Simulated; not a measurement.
# CoC2N2Bi2, RPBE: a self-consistent calculation at fixed positions

Program: an electronic-structure code (development build), plane waves with its own PAW datasets. The cell is a known structure type with other elements put in, at an estimated volume. It was generated, and needn't be a real material.

## Input

Lengths are in Å, energies in eV and positions fractional. Keys for the starting density, mixing and convergence are left out.

```yaml
crystal:
  lattice:
    - [0.0, 4.07947, 0.0]
    - [5.794329, -2.039735, 0.0]
    - [1.744676, 0.0, -6.493977]
  atoms:
    - { symbol: Co, position: [0.0, 0.0, 0.0] }
    - { symbol: C, position: [0.75861, 0.51722, 0.778] }
    - { symbol: C, position: [0.24139, 0.48278, 0.222] }
    - { symbol: "N", position: [0.85963, 0.71926, 0.82342] }
    - { symbol: "N", position: [0.14037, 0.28074, 0.17658] }
    - { symbol: Bi, position: [0.6103, 0.2206, 0.7332] }
    - { symbol: Bi, position: [0.3897, 0.7794, 0.2668] }
kpoints:
  mp_grid: { grid: [5, 3, 3], shift: [0.5, 0.0, 0.0] }
magnetization:
  spin_polarized: false
scf:
  occupations: { method: fermi_dirac }
  lower_state_search: "off"
hamiltonian:
  pseudopotentials: { kind: paw }
  xc: rpbe
basis:
  ecutwfc: 420
```

## Result

- Free energy: -31222.4987 eV per cell, -4460.3570 eV per atom (its zero depends on the PAW datasets)
- Energy extrapolated to zero smearing: -31222.4407 eV per cell
- Valence electrons: 65
- k-points at the start of the run: 23
- Spin: not polarised

Electrons near each atom are the smooth valence density's integral over a sphere (radii in Å: Co 1.39, C 1.06, N 1.02, Bi 1.40). The spheres may overlap, only waves up to 11 Å⁻¹ are summed, and the values aren't ionic charges.

| Atom | Electrons |
|---|---|
| Co 1 | 16.30 |
| C 2 | 4.54 |
| C 3 | 4.54 |
| N 4 | 4.99 |
| N 5 | 4.99 |
| Bi 6 | 13.25 |
| Bi 7 | 13.25 |

Long-wave Fourier components of the smooth valence density, as its integral over the cell times exp(-iG·r), in electrons:

| h k l | d, Å | Re | Im |
|---|---|---|---|
| 0 0 1 | 6.494 | 18.5 | 0.00 |
| 0 1 0 | 5.596 | 11.5 | 0.00 |
| 0 1 1 | 4.917 | 26.7 | 0.00 |
| 1 0 0 | 3.833 | 4.05 | 0.00 |
| 1 -1 0 | 3.833 | 4.04 | 0.00 |
| 0 1 -1 | 3.782 | 0.16 | 0.00 |
| 1 0 1 | 3.437 | -4.61 | 0.00 |
| 1 -1 -1 | 3.437 | -4.61 | 0.00 |
| 0 0 2 | 3.247 | -12.6 | 0.00 |
| 0 1 2 | 3.191 | 6.18 | 0.00 |
| 1 0 -1 | 3.179 | 36.4 | 0.00 |
| 1 -1 1 | 3.179 | 36.4 | 0.00 |
| 0 2 1 | 2.853 | 20.4 | 0.00 |
| 0 2 0 | 2.798 | -3.09 | 0.00 |

This state isn't known to be the ground state.
